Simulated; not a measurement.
# W4La2, PBE: a self-consistent calculation at fixed positions

Program: an electronic-structure code (development build), plane waves with its own PAW datasets. The cell is a known structure type with other elements put in, at an estimated volume. It was generated, and needn't be a real material.

## Input

Lengths are in Å, energies in eV and positions fractional. Keys for the starting density, mixing and convergence are left out.

```yaml
crystal:
  lattice:
    - [0.0, 4.155915, 4.155915]
    - [4.155915, 0.0, 4.155915]
    - [4.155915, 4.155915, 0.0]
  atoms:
    - { symbol: W, position: [0.625, 0.625, 0.625] }
    - { symbol: W, position: [0.125, 0.625, 0.625] }
    - { symbol: W, position: [0.625, 0.625, 0.125] }
    - { symbol: W, position: [0.625, 0.125, 0.625] }
    - { symbol: La, position: [0.0, 0.0, 0.0] }
    - { symbol: La, position: [0.25, 0.25, 0.25] }
kpoints:
  mp_grid: { grid: [4, 4, 4], shift: [0.0, 0.0, 0.0] }
magnetization:
  spin_polarized: false
scf:
  occupations: { method: fermi_dirac }
  lower_state_search: "off"
hamiltonian:
  pseudopotentials: { kind: paw }
  xc: pbe
basis:
  ecutwfc: 420
```

## Result

- Free energy: -54036.4377 eV per cell, -9006.0729 eV per atom (its zero depends on the PAW datasets)
- Energy extrapolated to zero smearing: -54036.3405 eV per cell
- Valence electrons: 78
- k-points at the start of the run: 8
- Spin: not polarised

Electrons near each atom are the smooth valence density's integral over a sphere (radii in Å: W 1.40, La 1.40). The spheres may overlap, only waves up to 11 Å⁻¹ are summed, and the values aren't ionic charges.

| Atom | Electrons |
|---|---|
| W 1 | 12.20 |
| W 2 | 12.20 |
| W 3 | 12.20 |
| W 4 | 12.20 |
| La 5 | 8.28 |
| La 6 | 8.28 |

Long-wave Fourier components of the smooth valence density, as its integral over the cell times exp(-iG·r), in electrons:

| h k l | d, Å | Re | Im |
|---|---|---|---|
| 0 0 1 | 4.799 | -7.97 | 7.97 |
| 0 1 0 | 4.799 | -7.97 | 7.97 |
| 1 0 0 | 4.799 | -7.97 | 7.97 |
| 1 1 1 | 4.799 | -7.97 | -7.97 |
| 0 1 -1 | 2.939 | 7.69 | 0.00 |
| 1 0 -1 | 2.939 | 7.69 | 0.00 |
| 1 1 2 | 2.939 | 7.69 | 0.00 |
| 1 2 1 | 2.939 | 7.69 | 0.00 |
| 1 -1 0 | 2.939 | 7.69 | 0.00 |
| 2 1 1 | 2.939 | 7.69 | 0.00 |
| 0 1 2 | 2.506 | 10.9 | 10.9 |
| 0 2 1 | 2.506 | 10.9 | 10.9 |
| 1 0 2 | 2.506 | 10.9 | 10.9 |
| 1 1 -1 | 2.506 | 10.9 | -10.9 |

This state isn't known to be the ground state.
